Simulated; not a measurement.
# O, PBE: a self-consistent calculation at fixed positions

Program: an electronic-structure code (development build), plane waves with its own PAW datasets. The system is an isolated atom, molecule or cluster in a periodic box.

## Input

Lengths are in Å, energies in eV and positions fractional. Keys for the starting density, mixing and convergence are left out.

```yaml
crystal:
  lattice:
    - [7.388025, 0.0, 0.0]
    - [0.0, 7.00143, 0.0]
    - [0.0, 0.0, 8.836703]
  atoms:
    - { symbol: O, position: [0.394671, 0.181081, 0.343031] }
kpoints:
  mp_grid: { grid: [1, 1, 1], shift: [0.0, 0.0, 0.0] }
magnetization:
  spin_polarized: false
scf:
  occupations: { method: fermi_dirac }
  lower_state_search: "off"
hamiltonian:
  pseudopotentials: { kind: paw }
  xc: pbe
basis:
  ecutwfc: 420
```

## Result

- Free energy: -560.3380 eV per cell, -560.3380 eV per atom (its zero depends on the PAW datasets)
- Energy extrapolated to zero smearing: -560.1470 eV per cell
- Valence electrons: 6
- k-points at the start of the run: 1
- Spin: not polarised

Electrons near each atom are the smooth valence density's integral over a sphere (radii in Å: O 0.95). The spheres may overlap, only waves up to 11 Å⁻¹ are summed, and the values aren't ionic charges.

| Atom | Electrons |
|---|---|
| O 1 | 5.00 |

Long-wave Fourier components of the smooth valence density, as its integral over the cell times exp(-iG·r), in electrons:

| h k l | d, Å | Re | Im |
|---|---|---|---|
| 0 0 1 | 8.837 | -3.16 | -4.78 |
| 1 0 0 | 7.388 | -4.44 | -3.45 |
| 0 1 0 | 7.001 | 2.34 | -5.07 |
| 1 0 1 | 5.668 | -0.41 | 5.37 |
| 1 0 -1 | 5.668 | 5.10 | -1.72 |
| 0 1 1 | 5.488 | -5.29 | 0.81 |
| 0 1 -1 | 5.488 | 2.81 | 4.55 |
| 1 1 0 | 5.082 | -4.66 | 2.40 |
| 1 -1 0 | 5.082 | 1.19 | -5.11 |
| 0 0 2 | 4.418 | -1.97 | 4.63 |
| 1 1 1 | 4.405 | 4.39 | 2.46 |
| 1 1 -1 | 4.405 | 0.55 | -5.00 |
| 1 -1 1 | 4.405 | -4.71 | 1.75 |
| 1 -1 -1 | 4.405 | 3.45 | 3.65 |

This state isn't known to be the ground state.
